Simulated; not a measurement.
# Sb4Mg4Cu3Ni, a composed functional: a self-consistent calculation at fixed positions

Program: an electronic-structure code (development build), plane waves with its own PAW datasets. The cell is a crystal's, with a point defect. It was generated, and needn't be a real material.

## Input

Lengths are in Å, energies in eV and positions fractional. Keys for the starting density, mixing and convergence are left out.

```yaml
crystal:
  lattice:
    - [-6.08429, 3.051655, 3.035969]
    - [3.160289, -3.123282, 6.379851]
    - [2.976045, 2.925982, -0.006528]
  atoms:
    - { symbol: Sb, position: [0.9933, 0.989141, 0.017077] }
    - { symbol: Sb, position: [0.010125, 0.490149, 0.505157] }
    - { symbol: Sb, position: [0.499129, 0.760134, 0.254364] }
    - { symbol: Sb, position: [0.504987, 0.23983, 0.792337] }
    - { symbol: Mg, position: [0.257514, 0.363148, 0.14012] }
    - { symbol: Mg, position: [0.25846, 0.877534, 0.607895] }
    - { symbol: Mg, position: [0.761926, 0.125194, 0.369441] }
    - { symbol: Mg, position: [0.763317, 0.632652, 0.885163] }
    - { symbol: Cu, position: [0.143757, 0.18447, 0.565464] }
    - { symbol: Ni, position: [0.119561, 0.682719, 0.056548] }
    - { symbol: Cu, position: [0.602387, 0.932704, 0.7929] }
    - { symbol: Cu, position: [0.627935, 0.438098, 0.320481] }
kpoints:
  mp_grid: { grid: [3, 3, 5], shift: [0.5, 0.0, 0.5] }
magnetization:
  spin_polarized: false
scf:
  occupations: { method: cold, width: 0.075 }
  lower_state_search: "off"
hamiltonian:
  pseudopotentials: { kind: paw }
  xc: { exchange: { pbe: 0.44, rpw86: 0.56 }, correlation: lda }
basis:
  ecutwfc: 420
```

## Result

- Free energy: -59955.9743 eV per cell, -4996.3312 eV per atom (its zero depends on the PAW datasets)
- Energy extrapolated to zero smearing: -59955.9743 eV per cell
- Valence electrons: 175
- k-points at the start of the run: 23
- Spin: not polarised

Electrons near each atom are the smooth valence density's integral over a sphere (radii in Å: Sb 1.40, Mg 1.40, Cu 1.40, Ni 1.38). The spheres may overlap, only waves up to 11 Å⁻¹ are summed, and the values aren't ionic charges.

| Atom | Electrons |
|---|---|
| Sb 1 | 13.33 |
| Sb 2 | 13.33 |
| Sb 3 | 13.36 |
| Sb 4 | 13.40 |
| Mg 5 | 9.05 |
| Mg 6 | 9.11 |
| Mg 7 | 9.02 |
| Mg 8 | 9.03 |
| Cu 9 | 18.84 |
| Ni 10 | 17.81 |
| Cu 11 | 18.92 |
| Cu 12 | 18.75 |

Long-wave Fourier components of the smooth valence density, as its integral over the cell times exp(-iG·r), in electrons:

| h k l | d, Å | Re | Im |
|---|---|---|---|
| 0 1 0 | 7.665 | 2.61 | -0.55 |
| 1 0 0 | 7.019 | -2.75 | -2.02 |
| 1 -1 0 | 5.671 | -1.62 | -2.01 |
| 1 1 0 | 4.792 | -5.89 | -1.75 |
| 1 0 -1 | 4.017 | -1.50 | 5.02 |
| 0 0 1 | 3.983 | -1.22 | -0.76 |
| 0 2 0 | 3.832 | -0.58 | 2.90 |
| 1 -1 -1 | 3.637 | -0.42 | -0.23 |
| 1 -2 0 | 3.629 | 12.0 | 61.0 |
| 0 1 -1 | 3.599 | 0.59 | -1.50 |
| 2 0 0 | 3.510 | 11.3 | -57.4 |
| 1 1 -1 | 3.484 | 9.05 | 68.1 |
| 0 1 1 | 3.473 | 7.13 | 58.0 |
| 2 -1 0 | 3.415 | 4.53 | -3.73 |

This state isn't known to be the ground state.
